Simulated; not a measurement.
# O2SHg2, r2SCAN: a self-consistent calculation at fixed positions

Program: an electronic-structure code (development build), plane waves with its own PAW datasets. The cell is a known structure type with other elements put in, at an estimated volume. It was generated, and needn't be a real material.

## Input

Lengths are in Å, energies in eV and positions fractional. Keys for the starting density, mixing and convergence are left out.

```yaml
crystal:
  lattice:
    - [3.89006, 0.0, 0.0]
    - [-1.94503, 3.368895, 0.0]
    - [0.0, 0.0, 6.693743]
  atoms:
    - { symbol: O, position: [0.3333, 0.6667, 0.64] }
    - { symbol: O, position: [0.6667, 0.3333, 0.36] }
    - { symbol: S, position: [0.0, 0.0, 0.0] }
    - { symbol: Hg, position: [0.3333, 0.6667, 0.29] }
    - { symbol: Hg, position: [0.6667, 0.3333, 0.71] }
kpoints:
  mp_grid: { grid: [5, 5, 3], shift: [0.0, 0.0, 0.5] }
magnetization:
  spin_polarized: false
scf:
  occupations: { method: fermi_dirac }
  lower_state_search: "off"
hamiltonian:
  pseudopotentials: { kind: paw }
  xc: r2scan
basis:
  ecutwfc: 500
```

## Result

- Free energy: -29692.3273 eV per cell, -5938.4655 eV per atom (its zero depends on the PAW datasets)
- Energy extrapolated to zero smearing: -29692.2089 eV per cell
- Valence electrons: 58
- k-points at the start of the run: 24
- Spin: not polarised

Electrons near each atom are the smooth valence density's integral over a sphere (radii in Å: O 0.95, S 1.32, Hg 1.40). The spheres may overlap, only waves up to 11 Å⁻¹ are summed, and the values aren't ionic charges.

| Atom | Electrons |
|---|---|
| O 1 | 5.50 |
| O 2 | 5.50 |
| S 3 | 4.95 |
| Hg 4 | 18.43 |
| Hg 5 | 18.43 |

Long-wave Fourier components of the smooth valence density, as its integral over the cell times exp(-iG·r), in electrons:

| h k l | d, Å | Re | Im |
|---|---|---|---|
| 0 0 1 | 6.694 | -11.1 | 0.00 |
| 0 1 0 | 3.369 | -15.3 | 0.00 |
| 1 0 0 | 3.369 | -15.3 | 0.00 |
| 1 -1 0 | 3.369 | -15.3 | 0.00 |
| 0 0 2 | 3.347 | -22.5 | 0.00 |
| 0 1 1 | 3.009 | 23.5 | 0.00 |
| 0 1 -1 | 3.009 | -6.56 | 0.00 |
| 1 0 1 | 3.009 | -6.56 | 0.00 |
| 1 0 -1 | 3.009 | 23.5 | 0.00 |
| 1 -1 1 | 3.009 | 23.5 | 0.00 |
| 1 -1 -1 | 3.009 | -6.54 | 0.00 |
| 0 1 2 | 2.374 | 8.76 | 0.00 |
| 0 1 -2 | 2.374 | 12.9 | 0.00 |
| 1 0 2 | 2.374 | 12.9 | 0.00 |

This state isn't known to be the ground state.
